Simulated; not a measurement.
# Sc10Pb6, a composed functional: a self-consistent calculation at fixed positions

Program: an electronic-structure code (development build), plane waves with its own PAW datasets. The cell is strained, with displaced atoms. It was generated, and needn't be a real material.

## Input

Lengths are in Å, energies in eV and positions fractional. Keys for the starting density, mixing and convergence are left out.

```yaml
crystal:
  lattice:
    - [8.482545, -0.042049, 0.032557]
    - [-4.277687, 7.30633, -0.033982]
    - [0.023679, -0.014867, 6.187735]
  atoms:
    - { symbol: Sc, position: [0.337096, 0.674192, 0.005633] }
    - { symbol: Sc, position: [0.667911, 0.349111, 0.513101] }
    - { symbol: Sc, position: [0.670544, 0.337076, 0.99112] }
    - { symbol: Sc, position: [0.325001, 0.661804, 0.48597] }
    - { symbol: Pb, position: [0.602666, 0.99219, 0.247145] }
    - { symbol: Pb, position: [0.603685, 0.601513, 0.732305] }
    - { symbol: Pb, position: [0.993969, 0.602994, 0.247544] }
    - { symbol: Pb, position: [0.386356, 0.00254, 0.738781] }
    - { symbol: Pb, position: [0.393488, 0.391294, 0.246715] }
    - { symbol: Pb, position: [0.997212, 0.398177, 0.749263] }
    - { symbol: Sc, position: [0.247554, 0.008905, 0.234801] }
    - { symbol: Sc, position: [0.239011, 0.233033, 0.759375] }
    - { symbol: Sc, position: [0.006088, 0.247893, 0.222445] }
    - { symbol: Sc, position: [0.776003, 0.010017, 0.765061] }
    - { symbol: Sc, position: [0.764229, 0.75687, 0.239295] }
    - { symbol: Sc, position: [0.982915, 0.75117, 0.742618] }
kpoints:
  mp_grid: { grid: [3, 3, 3], shift: [0.5, 0.0, 0.5] }
magnetization:
  spin_polarized: false
scf:
  occupations: { method: cold, width: 0.0296 }
  lower_state_search: "off"
hamiltonian:
  pseudopotentials: { kind: paw }
  xc: { exchange: r2scan, correlation: pbe }
basis:
  ecutwfc: 500
```

## Result

- Free energy: -92928.2486 eV per cell, -5808.0155 eV per atom (its zero depends on the PAW datasets)
- Energy extrapolated to zero smearing: -92928.2485 eV per cell
- Valence electrons: 194
- k-points at the start of the run: 14
- Spin: not polarised

Electrons near each atom are the smooth valence density's integral over a sphere (radii in Å: Sc 1.40, Pb 1.40). The spheres may overlap, only waves up to 11 Å⁻¹ are summed, and the values aren't ionic charges.

| Atom | Electrons |
|---|---|
| Sc 1 | 9.49 |
| Sc 2 | 9.54 |
| Sc 3 | 9.51 |
| Sc 4 | 9.49 |
| Pb 5 | 12.32 |
| Pb 6 | 12.37 |
| Pb 7 | 12.36 |
| Pb 8 | 12.32 |
| Pb 9 | 12.36 |
| Pb 10 | 12.36 |
| Sc 11 | 9.36 |
| Sc 12 | 9.37 |
| Sc 13 | 9.36 |
| Sc 14 | 9.34 |
| Sc 15 | 9.36 |
| Sc 16 | 9.39 |

Long-wave Fourier components of the smooth valence density, as its integral over the cell times exp(-iG·r), in electrons:

| h k l | d, Å | Re | Im |
|---|---|---|---|
| 1 -1 0 | 7.362 | -9.97 | -2.76 |
| 1 0 0 | 7.299 | -10.3 | 0.42 |
| 0 1 0 | 7.285 | -13.8 | -0.37 |
| 0 0 1 | 6.188 | 2.62 | 0.19 |
| 1 -1 1 | 4.758 | 2.67 | 3.29 |
| 1 0 1 | 4.729 | -0.39 | 1.58 |
| 0 1 -1 | 4.727 | 0.47 | -2.65 |
| 1 -1 -1 | 4.716 | -2.93 | 2.06 |
| 1 0 -1 | 4.710 | 4.63 | -1.42 |
| 0 1 1 | 4.705 | 5.32 | -2.54 |
| 2 -1 0 | 4.241 | -7.76 | 1.88 |
| 1 -2 0 | 4.233 | -6.62 | 2.49 |
| 1 1 0 | 4.197 | -10.4 | -2.78 |
| 2 -2 0 | 3.681 | -3.77 | -2.98 |

This state isn't known to be the ground state.
